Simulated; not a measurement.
# Sn2Br2S2, PBE with spin-orbit coupling: a self-consistent calculation at fixed positions

Program: an electronic-structure code (development build), plane waves with its own PAW datasets. The cell is a known structure type with other elements put in, then strained and with its atoms displaced. It was generated, and needn't be a real material.

## Input

Lengths are in Å, energies in eV and positions fractional. Keys for the starting density, mixing and convergence are left out.

```yaml
crystal:
  lattice:
    - [-0.004157, 4.081033, 0.076207]
    - [4.08088, -0.004157, 0.012895]
    - [2.010322, 1.872729, -8.751332]
  atoms:
    - { symbol: Sn, position: [0.516195, 0.984427, 0.968359] }
    - { symbol: Sn, position: [0.987371, 0.445554, 0.020192] }
    - { symbol: Br, position: [0.154089, 0.148074, 0.701211] }
    - { symbol: Br, position: [0.84555, 0.861697, 0.294804] }
    - { symbol: S, position: [0.277806, 0.312431, 0.33992] }
    - { symbol: S, position: [0.668947, 0.75291, 0.631806] }
kpoints:
  mp_grid: { grid: [5, 5, 2], shift: [0.0, 0.5, 0.0] }
magnetization:
  noncollinear: true
  spin_orbit: true
scf:
  occupations: { method: fermi_dirac }
hamiltonian:
  pseudopotentials: { kind: paw_fr }
  xc: pbe
total_charge: 2
basis:
  ecutwfc: 420
```

## Result

- Free energy: -19434.6951 eV per cell, -3239.1159 eV per atom (its zero depends on the PAW datasets)
- Energy extrapolated to zero smearing: -19434.6055 eV per cell
- Valence electrons: 52
- k-points at the start of the run: 26
- Spin: spinor wavefunctions, with every site's spin moment under 0.01 μB

Electrons near each atom are the smooth valence density's integral over a sphere (radii in Å: Sn 1.40, Br 1.40, S 1.32). The spheres may overlap, only waves up to 11 Å⁻¹ are summed, and the values aren't ionic charges.

| Atom | Electrons |
|---|---|
| Sn 1 | 12.00 |
| Sn 2 | 12.00 |
| Br 3 | 5.70 |
| Br 4 | 5.69 |
| S 5 | 4.70 |
| S 6 | 4.68 |

Long-wave Fourier components of the smooth valence density, as its integral over the cell times exp(-iG·r), in electrons:

| h k l | d, Å | Re | Im |
|---|---|---|---|
| 0 0 1 | 8.791 | 15.2 | 0.29 |
| 0 0 2 | 4.396 | 10.2 | 0.86 |
| 1 0 0 | 4.007 | 2.23 | 1.35 |
| 0 1 0 | 3.981 | 4.22 | -2.25 |
| 0 1 1 | 3.970 | -0.37 | 1.26 |
| 1 0 1 | 3.941 | 1.28 | -2.30 |
| 1 0 -1 | 3.408 | -0.45 | 4.95 |
| 0 1 -1 | 3.359 | -0.12 | -6.10 |
| 0 1 2 | 3.339 | -1.37 | 3.25 |
| 1 0 2 | 3.291 | -0.29 | -2.25 |
| 0 0 3 | 2.930 | 22.1 | 2.80 |
| 1 -1 0 | 2.888 | -5.76 | 5.41 |
| 1 1 1 | 2.882 | -5.65 | -3.61 |
| 1 1 0 | 2.764 | -19.2 | -2.82 |

This state isn't known to be the ground state.
